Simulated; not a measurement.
# Ti4O11Sr4, r2SCAN: a self-consistent calculation at fixed positions

Program: an electronic-structure code (development build), plane waves with its own PAW datasets. The cell is a crystal's, with a point defect. It was generated, and needn't be a real material.

## Input

Lengths are in Å, energies in eV and positions fractional. Keys for the starting density, mixing and convergence are left out.

```yaml
crystal:
  lattice:
    - [3.94772581, 3.94772581, 0.0]
    - [-3.94772581, 3.94772581, 0.0]
    - [0.0, 0.0, 7.89545161]
  atoms:
    - { symbol: Ti, position: [0.0, 0.0, 0.0] }
    - { symbol: Ti, position: [0.0, 0.0, 0.5] }
    - { symbol: Ti, position: [0.5, 0.5, 0.003587272], spin: 1.0 }
    - { symbol: Ti, position: [0.5, 0.5, 0.496412728], spin: 1.0 }
    - { symbol: O, position: [0.25, 0.75, 0.0] }
    - { symbol: O, position: [0.25, 0.75, 0.5] }
    - { symbol: O, position: [0.75, 0.25, 0.0] }
    - { symbol: O, position: [0.75, 0.25, 0.5] }
    - { symbol: O, position: [0.25, 0.25, 0.0] }
    - { symbol: O, position: [0.25, 0.25, 0.5] }
    - { symbol: O, position: [0.75, 0.75, 0.0] }
    - { symbol: O, position: [0.75, 0.75, 0.5] }
    - { symbol: O, position: [0.0, 0.0, 0.25] }
    - { symbol: O, position: [0.0, 0.0, 0.75] }
    - { symbol: O, position: [0.5, 0.5, 0.25] }
    - { symbol: Sr, position: [0.5, 0.0, 0.25] }
    - { symbol: Sr, position: [0.5, 0.0, 0.75] }
    - { symbol: Sr, position: [0.0, 0.5, 0.25] }
    - { symbol: Sr, position: [0.0, 0.5, 0.75] }
kpoints:
  mp_grid: { grid: [3, 3, 3], shift: [0.0, 0.0, 0.0] }
magnetization:
  spin_polarized: true
scf:
  occupations: { method: gaussian, width: 0.0989 }
hamiltonian:
  pseudopotentials: { kind: paw }
  xc: r2scan
basis:
  ecutwfc: 500
```

## Result

- Free energy: -30526.5595 eV per cell, -1606.6610 eV per atom (its zero depends on the PAW datasets)
- Energy extrapolated to zero smearing: -30526.5464 eV per cell
- Valence electrons: 154
- k-points at the start of the run: 6
- Spin: collinear
- Total spin moment of the cell: about -1.0 μB

Electrons near each atom are the smooth valence density's integral over a sphere (radii in Å: Ti 1.40, O 0.95, Sr 1.40). The spheres may overlap, only waves up to 11 Å⁻¹ are summed, and the values aren't ionic charges. The spin moments are the program's own, from other spheres that don't overlap.

| Atom | Electrons | Spin moment, μB |
|---|---|---|
| Ti 1 | 11.86 | -0.07 |
| Ti 2 | 11.86 | -0.07 |
| Ti 3 | 11.67 | -0.12 |
| Ti 4 | 11.67 | -0.12 |
| O 5 | 5.75 | 0.00 |
| O 6 | 5.75 | 0.00 |
| O 7 | 5.75 | 0.00 |
| O 8 | 5.75 | 0.00 |
| O 9 | 5.75 | 0.00 |
| O 10 | 5.75 | 0.00 |
| O 11 | 5.75 | 0.00 |
| O 12 | 5.75 | 0.00 |
| O 13 | 5.75 | 0.00 |
| O 14 | 5.76 | -0.01 |
| O 15 | 5.76 | -0.03 |
| Sr 16 | 8.02 | 0.00 |
| Sr 17 | 8.03 | -0.02 |
| Sr 18 | 8.02 | 0.00 |
| Sr 19 | 8.03 | -0.02 |

Long-wave Fourier components of the smooth valence density, as its integral over the cell times exp(-iG·r), in electrons:

| h k l | d, Å | Re | Im |
|---|---|---|---|
| 0 0 1 | 7.896 | 0.00 | -6.30 |
| 0 1 0 | 5.583 | 5.61 | 0.00 |
| 1 0 0 | 5.583 | 5.61 | 0.00 |
| 0 1 1 | 4.558 | 0.00 | 5.80 |
| 0 1 -1 | 4.558 | 0.00 | -5.80 |
| 1 0 1 | 4.558 | 0.00 | 5.80 |
| 1 0 -1 | 4.558 | 0.00 | -5.80 |
| 1 1 0 | 3.948 | 25.5 | 0.00 |
| 1 -1 0 | 3.948 | 25.5 | 0.00 |
| 0 0 2 | 3.948 | 35.8 | 0.00 |
| 1 1 1 | 3.531 | 0.00 | -5.27 |
| 1 1 -1 | 3.531 | 0.00 | 5.27 |
| 1 -1 1 | 3.531 | 0.00 | -5.27 |
| 1 -1 -1 | 3.531 | 0.00 | 5.27 |

This state isn't known to be the ground state.
